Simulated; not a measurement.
# N8Ce4Sr4, PBE: a self-consistent calculation at fixed positions

Program: an electronic-structure code (development build), plane waves with its own PAW datasets. The cell is strained, with displaced atoms. It was generated, and needn't be a real material.

## Input

Lengths are in Å, energies in eV and positions fractional. Keys for the starting density, mixing and convergence are left out.

```yaml
crystal:
  lattice:
    - [3.786133, 5.910951, -0.070852]
    - [-3.437157, 5.70947, -0.141694]
    - [-1.718198, 0.816586, 6.363933]
  atoms:
    - { symbol: "N", position: [0.109, 0.283694, 0.715361] }
    - { symbol: "N", position: [0.116555, 0.750096, 0.723755] }
    - { symbol: "N", position: [0.635862, 0.25187, 0.710086] }
    - { symbol: "N", position: [0.611195, 0.770618, 0.721132] }
    - { symbol: "N", position: [0.391682, 0.243129, 0.252923] }
    - { symbol: "N", position: [0.403308, 0.699618, 0.303183] }
    - { symbol: "N", position: [0.834334, 0.243592, 0.264335] }
    - { symbol: "N", position: [0.876151, 0.760493, 0.286397] }
    - { symbol: Ce, position: [0.232666, 0.000909, 0.524894] }
    - { symbol: Ce, position: [0.262871, 0.469877, 0.493084] }
    - { symbol: Ce, position: [0.72113, 0.00531, 0.448908] }
    - { symbol: Ce, position: [0.746404, 0.517726, 0.474451] }
    - { symbol: Sr, position: [0.994239, 0.010882, 0.009664] }
    - { symbol: Sr, position: [0.966618, 0.517857, 0.992852] }
    - { symbol: Sr, position: [0.473227, 0.049848, 0.978969] }
    - { symbol: Sr, position: [0.516752, 0.500833, 0.998471] }
kpoints:
  mp_grid: { grid: [3, 3, 3], shift: [0.0, 0.5, 0.5] }
magnetization:
  spin_polarized: false
scf:
  occupations: { method: fermi_dirac }
  lower_state_search: "off"
hamiltonian:
  pseudopotentials: { kind: paw }
  xc: pbe
basis:
  ecutwfc: 420
```

## Result

- Free energy: -43565.8114 eV per cell, -2722.8632 eV per atom (its zero depends on the PAW datasets)
- Energy extrapolated to zero smearing: -43565.7877 eV per cell
- Valence electrons: 128
- k-points at the start of the run: 14
- Spin: not polarised

Electrons near each atom are the smooth valence density's integral over a sphere (radii in Å: N 1.02, Ce 1.40, Sr 1.40). The spheres may overlap, only waves up to 11 Å⁻¹ are summed, and the values aren't ionic charges.

| Atom | Electrons |
|---|---|
| N 1 | 4.82 |
| N 2 | 4.67 |
| N 3 | 4.70 |
| N 4 | 4.73 |
| N 5 | 4.83 |
| N 6 | 4.76 |
| N 7 | 4.84 |
| N 8 | 4.91 |
| Ce 9 | 9.43 |
| Ce 10 | 9.51 |
| Ce 11 | 9.76 |
| Ce 12 | 9.54 |
| Sr 13 | 8.17 |
| Sr 14 | 8.16 |
| Sr 15 | 8.23 |
| Sr 16 | 8.24 |

Long-wave Fourier components of the smooth valence density, as its integral over the cell times exp(-iG·r), in electrons:

| h k l | d, Å | Re | Im |
|---|---|---|---|
| 0 0 1 | 6.395 | -11.8 | -2.30 |
| 1 0 0 | 6.208 | -3.12 | 3.66 |
| 1 1 0 | 5.765 | -0.69 | 1.77 |
| 0 1 0 | 5.759 | -1.36 | -3.23 |
| 0 1 1 | 4.992 | -0.31 | -1.67 |
| 1 0 -1 | 4.869 | -4.35 | -0.34 |
| 1 1 1 | 4.552 | 5.34 | -3.09 |
| 1 0 1 | 4.131 | 6.97 | 2.65 |
| 1 1 -1 | 4.056 | -2.95 | 2.39 |
| 0 1 -1 | 3.805 | 0.81 | -2.70 |
| 2 1 0 | 3.494 | 0.23 | -0.49 |
| 1 -1 0 | 3.490 | 1.78 | -3.06 |
| 1 -1 -1 | 3.453 | -1.63 | -1.55 |
| 1 2 0 | 3.252 | 2.39 | 2.86 |

This state isn't known to be the ground state.
